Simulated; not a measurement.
# F2La2S, ωPBEh: a self-consistent calculation at fixed positions

Program: an electronic-structure code (development build), plane waves with its own PAW datasets. The cell is a known structure type with other elements put in, at an estimated volume. It was generated, and needn't be a real material.

## Input

Lengths are in Å, energies in eV and positions fractional. Keys for the starting density, mixing and convergence are left out.

```yaml
crystal:
  lattice:
    - [4.181166, 0.0, 0.0]
    - [-2.090583, 3.621, 0.0]
    - [0.0, 0.0, 7.165501]
  atoms:
    - { symbol: F, position: [0.6667, 0.3333, 0.6287] }
    - { symbol: F, position: [0.3333, 0.6667, 0.3713] }
    - { symbol: La, position: [0.66667, 0.33333, 0.27929] }
    - { symbol: La, position: [0.33333, 0.66667, 0.72071] }
    - { symbol: S, position: [0.0, 0.0, 0.0] }
kpoints:
  mp_grid: { grid: [3, 3, 2], shift: [0, 0, 0] }
magnetization:
  spin_polarized: false
scf:
  occupations: { method: fermi_dirac, width: 0.0138 }
hamiltonian:
  pseudopotentials: { kind: paw }
  xc: wpbeh
basis:
  ecutwfc: 420
```

## Result

The hybrid ran on the mesh above. Its free energy and density were then corrected to a 5×5×3 mesh, by adding the change that a PBE run showed between the two meshes.

- Free energy: -15029.5588 eV per cell, -3005.9118 eV per atom (its zero depends on the PAW datasets)
- Valence electrons: 42
- k-points at the start of the run: 8
- Spin: not polarised

Electrons near each atom are the smooth valence density's integral over a sphere (radii in Å: F 0.96, La 1.40, S 1.32). The spheres may overlap, only waves up to 11 Å⁻¹ are summed, and the values aren't ionic charges.

| Atom | Electrons |
|---|---|
| F 1 | 6.77 |
| F 2 | 6.77 |
| La 3 | 8.08 |
| La 4 | 8.08 |
| S 5 | 5.34 |

Long-wave Fourier components of the smooth valence density, as its integral over the cell times exp(-iG·r), in electrons:

| h k l | d, Å | Re | Im |
|---|---|---|---|
| 0 0 1 | 7.165 | -7.30 | 0.00 |
| 1 0 0 | 3.621 | -7.39 | 0.00 |
| 0 1 0 | 3.621 | -7.39 | 0.00 |
| 1 -1 0 | 3.621 | -7.40 | 0.00 |
| 0 0 2 | 3.583 | -6.59 | 0.00 |
| 1 0 1 | 3.232 | 8.10 | 0.00 |
| 1 0 -1 | 3.232 | 7.12 | 0.00 |
| 0 1 1 | 3.232 | 7.12 | 0.00 |
| 0 1 -1 | 3.232 | 8.10 | 0.00 |
| 1 -1 1 | 3.232 | 7.12 | 0.00 |
| 1 -1 -1 | 3.232 | 8.10 | 0.00 |
| 0 1 2 | 2.547 | -1.95 | 0.00 |
| 0 1 -2 | 2.547 | 11.6 | 0.00 |
| 1 0 2 | 2.547 | 11.6 | 0.00 |

This state isn't known to be the ground state.
